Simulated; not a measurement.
# Sr3Sb3Eu3, LDA: a self-consistent calculation at fixed positions

Program: an electronic-structure code (development build), plane waves with its own PAW datasets. The cell is a known structure type with other elements put in, at an estimated volume. It was generated, and needn't be a real material.

## Input

Lengths are in Å, energies in eV and positions fractional. Keys for the starting density, mixing and convergence are left out.

```yaml
crystal:
  lattice:
    - [4.25368, 7.367587, 0.0]
    - [-4.25368, 7.367587, 0.0]
    - [0.0, 0.0, 4.982277]
  atoms:
    - { symbol: Sr, position: [0.58365, 0.41635, 0.5] }
    - { symbol: Sr, position: [0.41635, 0.0, 0.5] }
    - { symbol: Sr, position: [0.0, 0.58365, 0.5] }
    - { symbol: Sb, position: [0.0, 0.0, 0.5] }
    - { symbol: Sb, position: [0.33333, 0.33334, 0.0] }
    - { symbol: Sb, position: [0.66667, 0.66666, 0.0] }
    - { symbol: Eu, position: [0.24098, 0.75902, 0.0] }
    - { symbol: Eu, position: [0.75902, 0.0, 0.0] }
    - { symbol: Eu, position: [0.0, 0.24098, 0.0] }
kpoints:
  mp_grid: { grid: [3, 3, 4], shift: [0.0, 0.0, 0.0] }
magnetization:
  spin_polarized: false
scf:
  occupations: { method: gaussian, width: 0.2819 }
  lower_state_search: "off"
hamiltonian:
  pseudopotentials: { kind: paw }
  xc: lda
basis:
  ecutwfc: 420
```

## Result

- Free energy: -55026.3806 eV per cell, -6114.0423 eV per atom (its zero depends on the PAW datasets)
- Energy extrapolated to zero smearing: -55024.7224 eV per cell
- Valence electrons: 126
- k-points at the start of the run: 9
- Spin: not polarised

Electrons near each atom are the smooth valence density's integral over a sphere (radii in Å: Sr 1.40, Sb 1.40, Eu 1.40). The spheres may overlap, only waves up to 11 Å⁻¹ are summed, and the values aren't ionic charges.

| Atom | Electrons |
|---|---|
| Sr 1 | 8.01 |
| Sr 2 | 8.01 |
| Sr 3 | 8.01 |
| Sb 4 | 13.24 |
| Sb 5 | 13.18 |
| Sb 6 | 13.18 |
| Eu 7 | 14.80 |
| Eu 8 | 14.80 |
| Eu 9 | 14.80 |

Long-wave Fourier components of the smooth valence density, as its integral over the cell times exp(-iG·r), in electrons:

| h k l | d, Å | Re | Im |
|---|---|---|---|
| 0 1 0 | 7.368 | 10.7 | 0.00 |
| 1 0 0 | 7.368 | 10.7 | 0.00 |
| 1 1 0 | 7.368 | 10.7 | 0.00 |
| 0 0 1 | 4.982 | 30.9 | 0.00 |
| 1 2 0 | 4.254 | 15.4 | 11.3 |
| 1 -1 0 | 4.254 | 15.4 | 11.3 |
| 2 1 0 | 4.254 | 15.4 | -11.3 |
| 0 1 1 | 4.127 | -4.18 | 0.00 |
| 0 1 -1 | 4.127 | -4.18 | 0.00 |
| 1 0 1 | 4.127 | -4.18 | 0.00 |
| 1 0 -1 | 4.127 | -4.18 | 0.00 |
| 1 1 1 | 4.127 | -4.18 | 0.00 |
| 1 1 -1 | 4.127 | -4.18 | 0.00 |
| 0 2 0 | 3.684 | 0.21 | 0.00 |

This state isn't known to be the ground state.
